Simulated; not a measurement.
# Fe2C2O6, PBE +U: a self-consistent calculation at fixed positions

Program: an electronic-structure code (development build), plane waves with its own PAW datasets. The cell matches entry 9014204 of the Crystallography Open Database, at 1.019 times its volume per atom.

## Input

Lengths are in Å, energies in eV and positions fractional. Keys for the starting density, mixing and convergence are left out.

```yaml
crystal:
  lattice:
    - [2.19255522, 1.26587614, 4.23283905]
    - [-2.19255522, 1.26587614, 4.23283905]
    - [0.0, -2.53174221, 4.23283905]
  atoms:
    - { symbol: Fe, position: [0.0, 0.0, 0.0], spin: 4.0 }
    - { symbol: Fe, position: [0.5, 0.5, 0.5], spin: -4.0 }
    - { symbol: C, position: [0.25, 0.25, 0.25] }
    - { symbol: C, position: [0.75, 0.75, 0.75] }
    - { symbol: O, position: [0.5401, 0.9599, 0.25] }
    - { symbol: O, position: [0.25, 0.5401, 0.9599] }
    - { symbol: O, position: [0.9599, 0.25, 0.5401] }
    - { symbol: O, position: [0.4599, 0.0401, 0.75] }
    - { symbol: O, position: [0.75, 0.4599, 0.0401] }
    - { symbol: O, position: [0.0401, 0.75, 0.4599] }
kpoints:
  mp_grid: { grid: [5, 5, 5], shift: [0.5, 0.5, 0.5] }
magnetization:
  spin_polarized: true
scf:
  occupations: { method: fermi_dirac }
hamiltonian:
  pseudopotentials: { kind: paw }
  xc: pbe
  hubbard:
    projectors: all-electron-ortho-atomic
    sites: [{ species: Fe, l: d, u: 3.71, j: 0.45 }]
basis:
  ecutwfc: 420
```

## Result

- Free energy: -12858.4660 eV per cell, -1285.8466 eV per atom (its zero depends on the PAW datasets)
- Energy extrapolated to zero smearing: -12858.4659 eV per cell
- Valence electrons: 76
- k-points at the start of the run: 63 (the crystal's symmetry wasn't imposed)
- Spin: collinear
- Total spin moment of the cell: about 0.0 μB

Electrons near each atom are the smooth valence density's integral over a sphere (radii in Å: Fe 1.40, C 1.06, O 0.95). The spheres may overlap, only waves up to 11 Å⁻¹ are summed, and the values aren't ionic charges. The spin moments are the program's own, from other spheres that don't overlap.

| Atom | Electrons | Spin moment, μB |
|---|---|---|
| Fe 1 | 17.31 | -0.01 |
| Fe 2 | 17.31 | 0.01 |
| C 3 | 6.17 | 0.00 |
| C 4 | 6.17 | 0.00 |
| O 5 | 6.12 | 0.01 |
| O 6 | 6.12 | -0.01 |
| O 7 | 6.12 | 0.00 |
| O 8 | 6.12 | 0.01 |
| O 9 | 6.12 | -0.01 |
| O 10 | 6.12 | 0.00 |

Long-wave Fourier components of the smooth valence density, as its integral over the cell times exp(-iG·r), in electrons:

| h k l | d, Å | Re | Im |
|---|---|---|---|
| 1 1 0 | 3.259 | 14.8 | 0.00 |
| 0 1 1 | 3.259 | 14.8 | 0.00 |
| 1 0 1 | 3.259 | 14.8 | 0.00 |
| 1 2 1 | 2.436 | 26.9 | 0.00 |
| 2 1 1 | 2.436 | 26.9 | 0.00 |
| 1 1 2 | 2.436 | 26.9 | 0.00 |
| 0 1 -1 | 2.193 | 11.7 | 0.00 |
| 1 0 -1 | 2.193 | 11.7 | 0.00 |
| 1 -1 0 | 2.193 | 11.7 | 0.00 |
| 2 2 2 | 2.116 | -4.30 | 0.00 |
| 1 2 0 | 1.947 | -14.2 | 0.00 |
| 2 1 0 | 1.947 | 14.2 | 0.00 |
| 0 2 1 | 1.947 | 14.2 | 0.00 |
| 2 0 1 | 1.947 | -14.2 | 0.00 |

This state isn't known to be the ground state.
